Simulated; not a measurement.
# Nd2Rh4, PBE: a self-consistent calculation at fixed positions

Program: an electronic-structure code (development build), plane waves with its own PAW datasets. The cell matches entry 2310888 of the Crystallography Open Database, at 1.006 times its volume per atom.

## Input

Lengths are in Å, energies in eV and positions fractional. Keys for the starting density, mixing and convergence are left out.

```yaml
crystal:
  lattice:
    - [0.0, 3.789396, 3.789396]
    - [3.789396, 0.0, 3.789396]
    - [3.789396, 3.789396, 0.0]
  atoms:
    - { symbol: Nd, position: [0.0, 0.0, 0.0] }
    - { symbol: Nd, position: [0.25, 0.25, 0.25] }
    - { symbol: Rh, position: [0.625, 0.625, 0.625] }
    - { symbol: Rh, position: [0.125, 0.625, 0.625] }
    - { symbol: Rh, position: [0.625, 0.625, 0.125] }
    - { symbol: Rh, position: [0.625, 0.125, 0.625] }
kpoints:
  mp_grid: { grid: [4, 4, 4], shift: [0.0, 0.0, 0.0] }
magnetization:
  spin_polarized: false
scf:
  occupations: { method: fermi_dirac }
  lower_state_search: "off"
hamiltonian:
  pseudopotentials: { kind: paw }
  xc: pbe
basis:
  ecutwfc: 420
```

## Result

- Free energy: -40274.7898 eV per cell, -6712.4650 eV per atom (its zero depends on the PAW datasets)
- Energy extrapolated to zero smearing: -40274.2899 eV per cell
- Valence electrons: 96
- k-points at the start of the run: 8
- Spin: not polarised

Electrons near each atom are the smooth valence density's integral over a sphere (radii in Å: Nd 1.40, Rh 1.40). The spheres may overlap, only waves up to 11 Å⁻¹ are summed, and the values aren't ionic charges.

| Atom | Electrons |
|---|---|
| Nd 1 | 11.65 |
| Nd 2 | 11.65 |
| Rh 3 | 16.35 |
| Rh 4 | 16.35 |
| Rh 5 | 16.35 |
| Rh 6 | 16.35 |

Long-wave Fourier components of the smooth valence density, as the integral over the cell of the density times exp(-iG·r), in electrons:

| h k l | d, Å | Re | Im |
|---|---|---|---|
| 0 0 1 | 4.376 | -9.71 | 9.71 |
| 0 1 0 | 4.376 | -9.71 | 9.71 |
| 1 0 0 | 4.376 | -9.71 | 9.71 |
| 1 1 1 | 4.376 | -9.71 | -9.71 |
| 0 1 -1 | 2.679 | 11.0 | 0.00 |
| 1 0 -1 | 2.679 | 11.0 | 0.00 |
| 1 1 2 | 2.679 | 11.0 | 0.00 |
| 1 2 1 | 2.679 | 11.0 | 0.00 |
| 1 -1 0 | 2.679 | 11.0 | 0.00 |
| 2 1 1 | 2.679 | 11.0 | 0.00 |
| 0 1 2 | 2.285 | 15.6 | 15.6 |
| 0 2 1 | 2.285 | 15.6 | 15.6 |
| 1 0 2 | 2.285 | 15.6 | 15.6 |
| 1 1 -1 | 2.285 | 15.6 | -15.6 |

This state isn't known to be the ground state. Spin polarisation was switched off, and a magnetic state may lie much lower.
